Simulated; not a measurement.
# K2LaAlF6, a composed functional: a self-consistent calculation at fixed positions

Program: an electronic-structure code (development build), plane waves with its own PAW datasets. The cell is a known structure type with other elements put in, then strained and with its atoms displaced. It was generated, and needn't be a real material.

## Input

Lengths are in Å, energies in eV and positions fractional. Keys for the starting density, mixing and convergence are left out.

```yaml
crystal:
  lattice:
    - [0.001691, 4.051328, 4.053477]
    - [4.012124, 0.035729, 4.019438]
    - [4.039722, 4.044888, 0.008131]
  atoms:
    - { symbol: K, position: [0.253313, 0.246885, 0.244305] }
    - { symbol: K, position: [0.752822, 0.749734, 0.739171] }
    - { symbol: La, position: [0.499175, 0.503652, 0.501696] }
    - { symbol: Al, position: [0.004763, 0.997735, 0.994602] }
    - { symbol: F, position: [0.773036, 0.2208, 0.228633] }
    - { symbol: F, position: [0.226055, 0.77048, 0.225718] }
    - { symbol: F, position: [0.222013, 0.778798, 0.777784] }
    - { symbol: F, position: [0.773572, 0.226461, 0.772761] }
    - { symbol: F, position: [0.217441, 0.229253, 0.780146] }
    - { symbol: F, position: [0.77448, 0.777609, 0.224888] }
kpoints:
  mp_grid: { grid: [4, 4, 4], shift: [0.5, 0.0, 0.0] }
magnetization:
  spin_polarized: false
scf:
  occupations: { method: cold, width: 0.178 }
  lower_state_search: "off"
hamiltonian:
  pseudopotentials: { kind: paw }
  xc:
    exchange: { pbe: { weight: 1.0, kappa: 1.254, mu: 0.2364 } }
    correlation: pbe
basis:
  ecutwfc: 420
```

## Result

- Free energy: -14784.0598 eV per cell, -1478.4060 eV per atom (its zero depends on the PAW datasets)
- Energy extrapolated to zero smearing: -14784.0282 eV per cell
- Valence electrons: 74
- k-points at the start of the run: 32
- Spin: not polarised

Electrons near each atom are the smooth valence density's integral over a sphere (radii in Å: K 1.40, La 1.40, Al 1.40, F 0.96). The spheres may overlap, only waves up to 11 Å⁻¹ are summed, and the values aren't ionic charges.

| Atom | Electrons |
|---|---|
| K 1 | 7.94 |
| K 2 | 7.94 |
| La 3 | 8.78 |
| Al 4 | 4.76 |
| F 5 | 6.82 |
| F 6 | 6.83 |
| F 7 | 6.85 |
| F 8 | 6.83 |
| F 9 | 6.83 |
| F 10 | 6.83 |

Long-wave Fourier components of the smooth valence density, as its integral over the cell times exp(-iG·r), in electrons:

| h k l | d, Å | Re | Im |
|---|---|---|---|
| 1 1 1 | 4.670 | 0.62 | 0.22 |
| 1 0 0 | 4.667 | 0.42 | 0.02 |
| 0 0 1 | 4.657 | 0.09 | 0.04 |
| 0 1 0 | 4.615 | 0.44 | 0.16 |
| 1 1 0 | 4.032 | 7.55 | 0.27 |
| 1 0 1 | 4.030 | 7.49 | -0.45 |
| 0 1 1 | 4.025 | 7.58 | -1.02 |
| 2 1 1 | 2.865 | 4.25 | -0.04 |
| 1 1 2 | 2.858 | 4.12 | 0.52 |
| 1 0 -1 | 2.858 | 4.28 | -1.46 |
| 1 2 1 | 2.839 | 4.14 | 0.96 |
| 1 -1 0 | 2.837 | 4.01 | 0.24 |
| 0 1 -1 | 2.836 | 3.91 | -0.21 |
| 2 1 0 | 2.441 | -4.50 | -0.05 |

This state isn't known to be the ground state.
